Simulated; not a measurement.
# ZrV, r2SCAN: a self-consistent calculation at fixed positions

Program: an electronic-structure code (development build), plane waves with its own PAW datasets. The system is an isolated atom, molecule or cluster in a periodic box.

## Input

Lengths are in Å, energies in eV and positions fractional. Keys for the starting density, mixing and convergence are left out.

```yaml
crystal:
  lattice:
    - [9.385662, 0.0, 0.0]
    - [0.0, 10.873915, 0.0]
    - [0.0, 0.0, 13.51677]
  atoms:
    - { symbol: Zr, position: [0.505856963, 0.568594805, 0.672634072], spin: 2.0 }
    - { symbol: V, position: [0.494143037, 0.431405195, 0.327365928], spin: -3.0 }
kpoints:
  mp_grid: { grid: [1, 1, 1], shift: [0.0, 0.0, 0.0] }
magnetization:
  spin_polarized: true
scf:
  occupations: { method: cold, width: 0.0251 }
hamiltonian:
  pseudopotentials: { kind: paw }
  xc: r2scan
basis:
  ecutwfc: 500
```

## Result

- Free energy: -7101.7111 eV per cell, -3550.8555 eV per atom (its zero depends on the PAW datasets)
- Energy extrapolated to zero smearing: -7101.7111 eV per cell
- Valence electrons: 25
- k-points at the start of the run: 1
- Spin: collinear
- Total spin moment of the cell: about -3.0 μB

Electrons near each atom are the smooth valence density's integral over a sphere (radii in Å: Zr 1.40, V 1.40). The spheres may overlap, only waves up to 11 Å⁻¹ are summed, and the values aren't ionic charges. The spin moments are the program's own, from other spheres that don't overlap.

| Atom | Electrons | Spin moment, μB |
|---|---|---|
| Zr 1 | 9.81 | 1.78 |
| V 2 | 11.68 | -4.58 |

Long-wave Fourier components of the smooth valence density, as its integral over the cell times exp(-iG·r), in electrons:

| h k l | d, Å | Re | Im |
|---|---|---|---|
| 0 0 1 | 13.517 | -11.3 | -1.01 |
| 0 1 0 | 10.874 | -21.4 | -0.54 |
| 1 0 0 | 9.386 | -23.1 | -0.05 |
| 0 1 1 | 8.473 | 1.31 | 1.40 |
| 0 1 -1 | 8.473 | 18.1 | -0.91 |
| 1 0 1 | 7.709 | 9.75 | 1.30 |
| 1 0 -1 | 7.709 | 11.2 | -1.25 |
| 1 1 0 | 7.105 | 19.6 | 0.71 |
| 1 -1 0 | 7.105 | 20.3 | -0.60 |
| 0 0 2 | 6.758 | -12.2 | 1.32 |
| 1 1 1 | 6.289 | -0.45 | -1.67 |
| 1 1 -1 | 6.289 | -17.4 | 0.99 |
| 1 -1 1 | 6.289 | -16.4 | -1.09 |
| 1 -1 -1 | 6.289 | -2.00 | 1.66 |

A later search on this cell and these settings reached a state 94 meV per atom lower, so the state above isn't the ground state.
